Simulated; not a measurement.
# PrZn, RPBE: a self-consistent calculation at fixed positions

Program: an electronic-structure code (development build), plane waves with its own PAW datasets. The cell is a known structure type with other elements put in, at an estimated volume. It was generated, and needn't be a real material.

## Input

Lengths are in Å, energies in eV and positions fractional. Keys for the starting density, mixing and convergence are left out.

```yaml
crystal:
  lattice:
    - [3.70244195, 0.0, 0.0]
    - [0.0, 3.70244195, 0.0]
    - [0.0, 0.0, 3.70244195]
  atoms:
    - { symbol: Pr, position: [0.0, 0.0, 0.0] }
    - { symbol: Zn, position: [0.5, 0.5, 0.5] }
kpoints:
  mp_grid: { grid: [5, 5, 5], shift: [0.5, 0.5, 0.5] }
magnetization:
  spin_polarized: false
scf:
  occupations: { method: methfessel_paxton, width: 0.0476 }
  lower_state_search: "off"
hamiltonian:
  pseudopotentials: { kind: paw }
  xc: rpbe
basis:
  ecutwfc: 420
```

## Result

- Free energy: -10268.6990 eV per cell, -5134.3495 eV per atom (its zero depends on the PAW datasets)
- Energy extrapolated to zero smearing: -10268.6996 eV per cell
- Valence electrons: 25
- k-points at the start of the run: 10
- Spin: not polarised

Electrons near each atom are the smooth valence density's integral over a sphere (radii in Å: Pr 1.40, Zn 1.40). The spheres may overlap, only waves up to 11 Å⁻¹ are summed, and the values aren't ionic charges.

| Atom | Electrons |
|---|---|
| Pr 1 | 10.44 |
| Zn 2 | 11.24 |

Long-wave Fourier components of the smooth valence density, as its integral over the cell times exp(-iG·r), in electrons:

| h k l | d, Å | Re | Im |
|---|---|---|---|
| 0 0 1 | 3.702 | -2.21 | 0.00 |
| 0 1 0 | 3.702 | -2.21 | 0.00 |
| 1 0 0 | 3.702 | -2.21 | 0.00 |
| 0 1 1 | 2.618 | 12.2 | 0.00 |
| 0 1 -1 | 2.618 | 12.2 | 0.00 |
| 1 0 1 | 2.618 | 12.2 | 0.00 |
| 1 0 -1 | 2.618 | 12.2 | 0.00 |
| 1 1 0 | 2.618 | 12.2 | 0.00 |
| 1 -1 0 | 2.618 | 12.2 | 0.00 |
| 1 1 1 | 2.138 | -3.62 | 0.00 |
| 1 1 -1 | 2.138 | -3.62 | 0.00 |
| 1 -1 1 | 2.138 | -3.62 | 0.00 |
| 1 -1 -1 | 2.138 | -3.62 | 0.00 |
| 0 0 2 | 1.851 | 7.84 | 0.00 |

This state isn't known to be the ground state.
